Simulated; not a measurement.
# Ba2N, HSE06 with spin-orbit coupling: a self-consistent calculation at fixed positions

Program: an electronic-structure code (development build), plane waves with its own PAW datasets. The cell is strained, with displaced atoms. It was generated, and needn't be a real material.

## Input

Lengths are in Å, energies in eV and positions fractional. Keys for the starting density, mixing and convergence are left out.

```yaml
crystal:
  lattice:
    - [1.940123, 3.323091, -0.025987]
    - [-1.98681, 3.350046, -0.022342]
    - [-1.977969, 1.074206, 7.003676]
  atoms:
    - { symbol: Ba, position: [0.255225, 0.482416, 0.790673] }
    - { symbol: Ba, position: [0.719401, 0.545418, 0.197795] }
    - { symbol: "N", position: [0.994557, 0.025811, 0.008983] }
kpoints:
  mp_grid: { grid: [3, 3, 2], shift: [0, 0, 0] }
magnetization:
  noncollinear: true
  spin_orbit: true
scf:
  occupations: { method: fermi_dirac }
hamiltonian:
  pseudopotentials: { kind: paw_fr }
  xc: hse06
basis:
  ecutwfc: 420
```

## Result

The hybrid ran on the mesh above. Its free energy and density were then corrected to a 5×6×3 mesh, by adding the change that a PBE run showed between the two meshes.

- Free energy: -12290.3021 eV per cell, -4096.7674 eV per atom (its zero depends on the PAW datasets)
- Valence electrons: 25
- k-points at the start of the run: 10
- Spin: spinor wavefunctions, with every site's spin moment under 0.01 μB

Electrons near each atom are the smooth valence density's integral over a sphere (radii in Å: Ba 1.40, N 1.02). The spheres may overlap, only waves up to 11 Å⁻¹ are summed, and the values aren't ionic charges.

| Atom | Electrons |
|---|---|
| Ba 1 | 7.45 |
| Ba 2 | 7.49 |
| N 3 | 4.76 |

Long-wave Fourier components of the smooth valence density, as its integral over the cell times exp(-iG·r), in electrons:

| h k l | d, Å | Re | Im |
|---|---|---|---|
| 0 0 1 | 7.009 | 9.45 | -0.14 |
| 0 0 2 | 3.505 | -3.18 | -1.00 |
| 0 1 1 | 3.358 | 3.12 | -0.81 |
| 1 0 0 | 3.317 | 3.04 | 0.08 |
| 1 1 0 | 3.302 | 3.21 | -0.53 |
| 0 1 0 | 3.245 | -3.94 | 0.05 |
| 1 0 -1 | 3.212 | -3.86 | 0.00 |
| 1 1 1 | 3.167 | -3.75 | -0.88 |
| 0 1 2 | 2.850 | 9.16 | -1.04 |
| 1 1 -1 | 2.836 | 9.22 | -0.51 |
| 1 0 1 | 2.822 | 9.05 | 0.58 |
| 0 1 -1 | 2.654 | 0.63 | -0.02 |
| 1 0 -2 | 2.639 | 0.69 | 0.43 |
| 1 1 2 | 2.595 | 0.55 | -0.86 |

This state isn't known to be the ground state.
